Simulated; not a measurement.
# S, a composed functional: a self-consistent calculation at fixed positions

Program: an electronic-structure code (development build), plane waves with its own PAW datasets. The system is an isolated atom, molecule or cluster in a periodic box.

## Input

Lengths are in Å, energies in eV and positions fractional. Keys for the starting density, mixing and convergence are left out.

```yaml
crystal:
  lattice:
    - [11.552506, 0.0, 0.0]
    - [0.0, 11.869259, 0.0]
    - [0.0, 0.0, 9.435267]
  atoms:
    - { symbol: S, position: [0.84337, 0.646417, 0.001147] }
kpoints:
  mp_grid: { grid: [1, 1, 1], shift: [0.0, 0.0, 0.0] }
magnetization:
  spin_polarized: false
scf:
  occupations: { method: gaussian, width: 0.0216 }
  lower_state_search: "off"
hamiltonian:
  pseudopotentials: { kind: paw }
  xc: { exchange: { rpw86: 0.59, pbe: 0.41 }, correlation: lda }
basis:
  ecutwfc: 420
```

## Result

- Free energy: -923.9674 eV per cell, -923.9674 eV per atom (its zero depends on the PAW datasets)
- Energy extrapolated to zero smearing: -923.9507 eV per cell
- Valence electrons: 6
- k-points at the start of the run: 1
- Spin: not polarised

Electrons near each atom are the smooth valence density's integral over a sphere (radii in Å: S 1.32). The spheres may overlap, only waves up to 11 Å⁻¹ are summed, and the values aren't ionic charges.

| Atom | Electrons |
|---|---|
| S 1 | 4.69 |

Long-wave Fourier components of the smooth valence density, as its integral over the cell times exp(-iG·r), in electrons:

| h k l | d, Å | Re | Im |
|---|---|---|---|
| 0 1 0 | 11.869 | -3.42 | 4.50 |
| 1 0 0 | 11.553 | 3.12 | 4.69 |
| 0 0 1 | 9.435 | 5.46 | -0.04 |
| 1 1 0 | 8.279 | -5.30 | -0.34 |
| 1 -1 0 | 8.279 | 1.74 | -5.02 |
| 0 1 1 | 7.386 | -3.09 | 4.12 |
| 0 1 -1 | 7.386 | -3.15 | 4.08 |
| 1 0 1 | 7.308 | 2.87 | 4.25 |
| 1 0 -1 | 7.308 | 2.81 | 4.30 |
| 1 1 1 | 6.223 | -4.84 | -0.28 |
| 1 1 -1 | 6.223 | -4.84 | -0.35 |
| 1 -1 1 | 6.223 | 1.55 | -4.59 |
| 1 -1 -1 | 6.223 | 1.62 | -4.57 |
| 0 2 0 | 5.935 | -1.26 | -4.58 |

This state isn't known to be the ground state.
